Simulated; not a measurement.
# Sc3C4, r2SCAN: a self-consistent calculation at fixed positions

Program: an electronic-structure code (development build), plane waves with its own PAW datasets. The cell is a crystal's, with a point defect. It was generated, and needn't be a real material.

## Input

Lengths are in Å, energies in eV and positions fractional. Keys for the starting density, mixing and convergence are left out.

```yaml
crystal:
  lattice:
    - [0.00918, 4.355872, -0.000919]
    - [3.353611, 0.007058, 0.007327]
    - [1.668241, 2.182733, -6.011493]
  atoms:
    - { symbol: Sc, position: [0.498954, 0.992139, 0.987573] }
    - { symbol: Sc, position: [0.782193, 0.793897, 0.390628] }
    - { symbol: Sc, position: [0.23159, 0.246428, 0.59959] }
    - { symbol: C, position: [0.490963, 0.652024, 0.705181] }
    - { symbol: C, position: [0.826208, 0.661737, 0.748927] }
    - { symbol: C, position: [0.54518, 0.371, 0.232253] }
    - { symbol: C, position: [0.221254, 0.357703, 0.243278] }
kpoints:
  mp_grid: { grid: [5, 6, 3], shift: [0.5, 0.0, 0.5] }
magnetization:
  spin_polarized: false
scf:
  occupations: { method: gaussian, width: 0.272 }
hamiltonian:
  pseudopotentials: { kind: paw }
  xc: r2scan
total_charge: 2
basis:
  ecutwfc: 500
```

## Result

- Free energy: -7449.8197 eV per cell, -1064.2600 eV per atom (its zero depends on the PAW datasets)
- Energy extrapolated to zero smearing: -7449.7583 eV per cell
- Valence electrons: 47
- k-points at the start of the run: 46
- Spin: not polarised

Electrons near each atom are the smooth valence density's integral over a sphere (radii in Å: Sc 1.40, C 1.06). The spheres may overlap, only waves up to 11 Å⁻¹ are summed, and the values aren't ionic charges.

| Atom | Electrons |
|---|---|
| Sc 1 | 9.51 |
| Sc 2 | 9.77 |
| Sc 3 | 9.71 |
| C 4 | 3.93 |
| C 5 | 3.69 |
| C 6 | 4.06 |
| C 7 | 4.00 |

Long-wave Fourier components of the smooth valence density, as its integral over the cell times exp(-iG·r), in electrons:

| h k l | d, Å | Re | Im |
|---|---|---|---|
| 0 0 1 | 6.015 | -5.90 | 0.23 |
| 1 0 1 | 4.096 | -4.30 | 0.05 |
| 1 0 0 | 4.095 | -9.27 | 0.25 |
| 0 1 0 | 3.234 | 2.22 | 0.51 |
| 0 1 1 | 3.227 | 4.97 | -0.10 |
| 0 0 2 | 3.007 | 0.41 | -0.90 |
| 1 0 2 | 2.951 | -15.0 | 0.22 |
| 1 0 -1 | 2.950 | -11.3 | 0.55 |
| 1 1 1 | 2.663 | 8.16 | -2.32 |
| 1 -1 0 | 2.652 | 9.88 | 0.96 |
| 0 1 -1 | 2.578 | 3.91 | -0.11 |
| 0 1 2 | 2.567 | 0.15 | 2.77 |
| 1 1 0 | 2.438 | -15.7 | 1.64 |
| 1 1 2 | 2.432 | -10.5 | -1.76 |

This state isn't known to be the ground state.
